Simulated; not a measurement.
# Ag2Cr2Se4, PBE: a self-consistent calculation at fixed positions

Program: an electronic-structure code (development build), plane waves with its own PAW datasets. The cell is strained, with displaced atoms. It was generated, and needn't be a real material.

## Input

Lengths are in Å, energies in eV and positions fractional. Keys for the starting density, mixing and convergence are left out.

```yaml
crystal:
  lattice:
    - [5.605091, 3.242357, 0.000257]
    - [-1.86271, 3.232564, -0.003692]
    - [-1.861744, 1.069887, 7.175349]
  atoms:
    - { symbol: Ag, position: [0.079548, 0.777369, 0.456007] }
    - { symbol: Ag, position: [0.574871, 0.244216, 0.468215] }
    - { symbol: Cr, position: [0.989378, 0.008272, 0.993106] }
    - { symbol: Cr, position: [0.499161, 0.497311, 0.001767] }
    - { symbol: Se, position: [0.146343, 0.596991, 0.810249] }
    - { symbol: Se, position: [0.626079, 0.096963, 0.799059] }
    - { symbol: Se, position: [0.362773, 0.889985, 0.203892] }
    - { symbol: Se, position: [0.869367, 0.378606, 0.196036] }
kpoints:
  mp_grid: { grid: [3, 5, 3], shift: [0.5, 0.0, 0.0] }
magnetization:
  spin_polarized: false
scf:
  occupations: { method: fermi_dirac }
  lower_state_search: "off"
hamiltonian:
  pseudopotentials: { kind: paw }
  xc: pbe
basis:
  ecutwfc: 420
```

## Result

- Free energy: -43813.0092 eV per cell, -5476.6262 eV per atom (its zero depends on the PAW datasets)
- Energy extrapolated to zero smearing: -43812.7852 eV per cell
- Valence electrons: 130
- k-points at the start of the run: 23
- Spin: not polarised

Electrons near each atom are the smooth valence density's integral over a sphere (radii in Å: Ag 1.40, Cr 1.40, Se 1.40). The spheres may overlap, only waves up to 11 Å⁻¹ are summed, and the values aren't ionic charges.

| Atom | Electrons |
|---|---|
| Ag 1 | 17.94 |
| Ag 2 | 17.99 |
| Cr 3 | 13.19 |
| Cr 4 | 13.21 |
| Se 5 | 15.08 |
| Se 6 | 15.14 |
| Se 7 | 15.04 |
| Se 8 | 15.07 |

Long-wave Fourier components of the smooth valence density, as its integral over the cell times exp(-iG·r), in electrons:

| h k l | d, Å | Re | Im |
|---|---|---|---|
| 0 0 1 | 7.177 | 10.8 | -8.07 |
| 1 0 0 | 6.403 | -1.21 | -1.29 |
| 1 0 -1 | 5.176 | 1.54 | 2.40 |
| 1 0 1 | 4.460 | 0.73 | -1.72 |
| 0 1 0 | 3.613 | 3.50 | -1.56 |
| 0 1 1 | 3.609 | -3.07 | -1.05 |
| 0 0 2 | 3.589 | 7.62 | 14.6 |
| 1 0 -2 | 3.350 | -2.42 | -0.48 |
| 2 0 0 | 3.202 | 28.6 | -20.1 |
| 1 1 0 | 3.200 | 30.8 | 22.4 |
| 1 -1 -1 | 3.194 | 28.8 | 22.0 |
| 2 0 -1 | 3.100 | -33.4 | 25.2 |
| 1 1 1 | 3.097 | -31.5 | -25.4 |
| 1 -1 0 | 3.095 | -34.9 | -19.6 |

This state isn't known to be the ground state.
